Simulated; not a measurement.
# Bi2Rh4Br2Sr2, a composed functional: a self-consistent calculation at fixed positions

Program: an electronic-structure code (development build), plane waves with its own PAW datasets. The cell is disordered. It was generated, and needn't be a real material.

## Input

Lengths are in Å, energies in eV and positions fractional. Keys for the starting density, mixing and convergence are left out.

```yaml
crystal:
  lattice:
    - [6.943095, -0.84162, -1.198679]
    - [1.239686, 5.96997, 0.961463]
    - [-0.199537, -1.092822, 5.336989]
  atoms:
    - { symbol: Bi, position: [0.967864, 0.439935, 0.488504] }
    - { symbol: Bi, position: [0.097274, 0.844665, 0.867637] }
    - { symbol: Rh, position: [0.84839, 0.100899, 0.139617] }
    - { symbol: Rh, position: [0.234106, 0.042869, 0.336276] }
    - { symbol: Rh, position: [0.726919, 0.793302, 0.598861] }
    - { symbol: Rh, position: [0.078109, 0.415127, 0.013807] }
    - { symbol: Br, position: [0.367743, 0.706321, 0.602687] }
    - { symbol: Br, position: [0.476971, 0.043161, 0.024745] }
    - { symbol: Sr, position: [0.496702, 0.580155, 0.12177] }
    - { symbol: Sr, position: [0.590951, 0.272535, 0.62211] }
kpoints:
  mp_grid: { grid: [3, 3, 4], shift: [0.0, 0.0, 0.0] }
magnetization:
  spin_polarized: false
scf:
  occupations: { method: tetrahedron }
  lower_state_search: "off"
hamiltonian:
  pseudopotentials: { kind: paw }
  xc: { exchange: rpbe, correlation: pbe }
basis:
  ecutwfc: 420
```

## Result

- Free energy: -63145.4600 eV per cell, -6314.5460 eV per atom (its zero depends on the PAW datasets)
- Valence electrons: 132
- k-points at the start of the run: 19
- Spin: not polarised

Electrons near each atom are the smooth valence density's integral over a sphere (radii in Å: Bi 1.40, Rh 1.40, Br 1.40, Sr 1.40). The spheres may overlap, only waves up to 11 Å⁻¹ are summed, and the values aren't ionic charges.

| Atom | Electrons |
|---|---|
| Bi 1 | 12.89 |
| Bi 2 | 12.91 |
| Rh 3 | 16.07 |
| Rh 4 | 16.12 |
| Rh 5 | 16.12 |
| Rh 6 | 16.07 |
| Br 7 | 6.32 |
| Br 8 | 6.24 |
| Sr 9 | 8.15 |
| Sr 10 | 8.15 |

Long-wave Fourier components of the smooth valence density, as its integral over the cell times exp(-iG·r), in electrons:

| h k l | d, Å | Re | Im |
|---|---|---|---|
| 1 0 0 | 6.975 | 20.5 | -0.42 |
| 0 1 0 | 6.158 | 9.00 | -0.44 |
| 0 0 1 | 5.361 | 1.61 | -6.25 |
| 1 1 0 | 4.730 | -5.86 | -9.93 |
| 1 0 -1 | 4.663 | 18.3 | -6.44 |
| 1 -1 0 | 4.511 | -4.53 | 8.63 |
| 0 1 -1 | 4.125 | 21.1 | 0.74 |
| 0 1 1 | 3.966 | -18.4 | -17.4 |
| 1 0 1 | 3.931 | 3.07 | -13.6 |
| 1 1 -1 | 3.842 | 30.5 | 16.2 |
| 1 -1 -1 | 3.605 | -13.6 | 15.5 |
| 2 0 0 | 3.488 | 1.48 | -9.44 |
| 1 -1 1 | 3.317 | 1.85 | 12.0 |
| 1 1 1 | 3.310 | -0.10 | 5.99 |

This state isn't known to be the ground state.
